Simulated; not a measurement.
# O3BeLa, r2SCAN: a self-consistent calculation at fixed positions

Program: an electronic-structure code (development build), plane waves with its own PAW datasets. The cell is a crystal's, with a point defect. It was generated, and needn't be a real material.

## Input

Lengths are in Å, energies in eV and positions fractional. Keys for the starting density, mixing and convergence are left out.

```yaml
crystal:
  lattice:
    - [3.659586, 0.034208, 0.007266]
    - [0.034208, 3.853397, 0.006692]
    - [0.007266, 0.006692, 3.875589]
  atoms:
    - { symbol: O, position: [0.496815, 0.4975, 0.515455] }
    - { symbol: O, position: [0.491402, 0.505534, 0.00187] }
    - { symbol: Be, position: [0.005628, 0.497878, 0.509879] }
    - { symbol: O, position: [0.488982, 0.023763, 0.473416] }
    - { symbol: La, position: [0.991772, 0.013183, 0.988006] }
kpoints:
  mp_grid: { grid: [5, 5, 5], shift: [0.5, 0.5, 0.0] }
magnetization:
  spin_polarized: false
scf:
  occupations: { method: fermi_dirac, width: 0.0362 }
  lower_state_search: "off"
hamiltonian:
  pseudopotentials: { kind: paw }
  xc: r2scan
basis:
  ecutwfc: 500
```

## Result

- Free energy: -8058.6326 eV per cell, -1611.7265 eV per atom (its zero depends on the PAW datasets)
- Energy extrapolated to zero smearing: -8058.6258 eV per cell
- Valence electrons: 31
- k-points at the start of the run: 63
- Spin: not polarised

Electrons near each atom are the smooth valence density's integral over a sphere (radii in Å: O 0.95, Be 1.31, La 1.40). The spheres may overlap, only waves up to 11 Å⁻¹ are summed, and the values aren't ionic charges.

| Atom | Electrons |
|---|---|
| O 1 | 5.53 |
| O 2 | 5.55 |
| Be 3 | 2.17 |
| O 4 | 5.54 |
| La 5 | 8.31 |

Long-wave Fourier components of the smooth valence density, as its integral over the cell times exp(-iG·r), in electrons:

| h k l | d, Å | Re | Im |
|---|---|---|---|
| 0 0 1 | 3.876 | 0.08 | 0.07 |
| 0 1 0 | 3.853 | -0.11 | -1.11 |
| 1 0 0 | 3.659 | -8.56 | -0.46 |
| 0 1 1 | 2.737 | -0.56 | -0.30 |
| 0 1 -1 | 2.728 | -0.44 | 1.32 |
| 1 1 0 | 2.678 | 6.89 | 0.43 |
| 1 0 1 | 2.666 | 6.66 | 0.94 |
| 1 0 -1 | 2.656 | 6.74 | -0.31 |
| 1 -1 0 | 2.629 | 6.76 | -0.05 |
| 1 1 1 | 2.208 | 5.53 | 0.59 |
| 1 1 -1 | 2.198 | 5.39 | -1.32 |
| 1 -1 1 | 2.176 | 5.08 | 2.15 |
| 1 -1 -1 | 2.175 | 5.36 | 0.29 |
| 0 0 2 | 1.938 | 9.56 | 0.43 |

This state isn't known to be the ground state.
